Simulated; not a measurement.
# Si2S2Zr, r2SCAN0: a self-consistent calculation at fixed positions

Program: an electronic-structure code (development build), plane waves with its own PAW datasets. The cell is a crystal's, with a point defect. It was generated, and needn't be a real material.

## Input

Lengths are in Å, energies in eV and positions fractional. Keys for the starting density, mixing and convergence are left out.

```yaml
crystal:
  lattice:
    - [3.502382, -0.004426, 0.010941]
    - [-0.004426, 3.45538, -0.003332]
    - [0.024871, -0.007573, 7.84439]
  atoms:
    - { symbol: Si, position: [0.023404, 0.016564, 0.996747] }
    - { symbol: Si, position: [0.512986, 0.440739, 0.011023] }
    - { symbol: S, position: [0.978377, 0.491819, 0.582917] }
    - { symbol: S, position: [0.523627, 0.031145, 0.421196] }
    - { symbol: Zr, position: [0.516845, 0.93663, 0.74052] }
kpoints:
  mp_grid: { grid: [3, 3, 1], shift: [0, 0, 0] }
magnetization:
  spin_polarized: false
scf:
  occupations: { method: gaussian, width: 0.1086 }
hamiltonian:
  pseudopotentials: { kind: paw }
  xc: r2scan0
basis:
  ecutwfc: 500
```

## Result

The hybrid ran on the mesh above. Its free energy and density were then corrected to a 5×5×3 mesh, by adding the change that an r2SCAN run showed between the two meshes.

- Free energy: -7282.6452 eV per cell, -1456.5290 eV per atom (its zero depends on the PAW datasets)
- Valence electrons: 32
- k-points at the start of the run: 5
- Spin: not polarised

Electrons near each atom are the smooth valence density's integral over a sphere (radii in Å: Si 1.40, S 1.32, Zr 1.40). The spheres may overlap, only waves up to 11 Å⁻¹ are summed, and the values aren't ionic charges.

| Atom | Electrons |
|---|---|
| Si 1 | 3.59 |
| Si 2 | 3.58 |
| S 3 | 5.31 |
| S 4 | 5.11 |
| Zr 5 | 10.18 |

Long-wave Fourier components of the smooth valence density, as its integral over the cell times exp(-iG·r), in electrons:

| h k l | d, Å | Re | Im |
|---|---|---|---|
| 0 0 1 | 7.844 | -3.30 | 10.5 |
| 0 0 2 | 3.922 | -0.05 | -0.97 |
| 1 0 0 | 3.502 | -6.89 | 1.56 |
| 0 1 0 | 3.455 | 6.30 | 1.09 |
| 1 0 1 | 3.206 | -0.28 | -4.26 |
| 1 0 -1 | 3.191 | 1.02 | 2.58 |
| 0 1 -1 | 3.164 | 2.40 | -3.41 |
| 0 1 1 | 3.160 | -2.89 | 2.94 |
| 1 0 2 | 2.621 | 4.74 | -2.91 |
| 0 0 3 | 2.615 | 2.05 | -4.60 |
| 1 0 -2 | 2.604 | 4.51 | 2.19 |
| 0 1 -2 | 2.595 | -4.65 | -5.22 |
| 0 1 2 | 2.590 | -3.82 | 0.33 |
| 1 -1 0 | 2.463 | -6.46 | 1.77 |

This state isn't known to be the ground state.
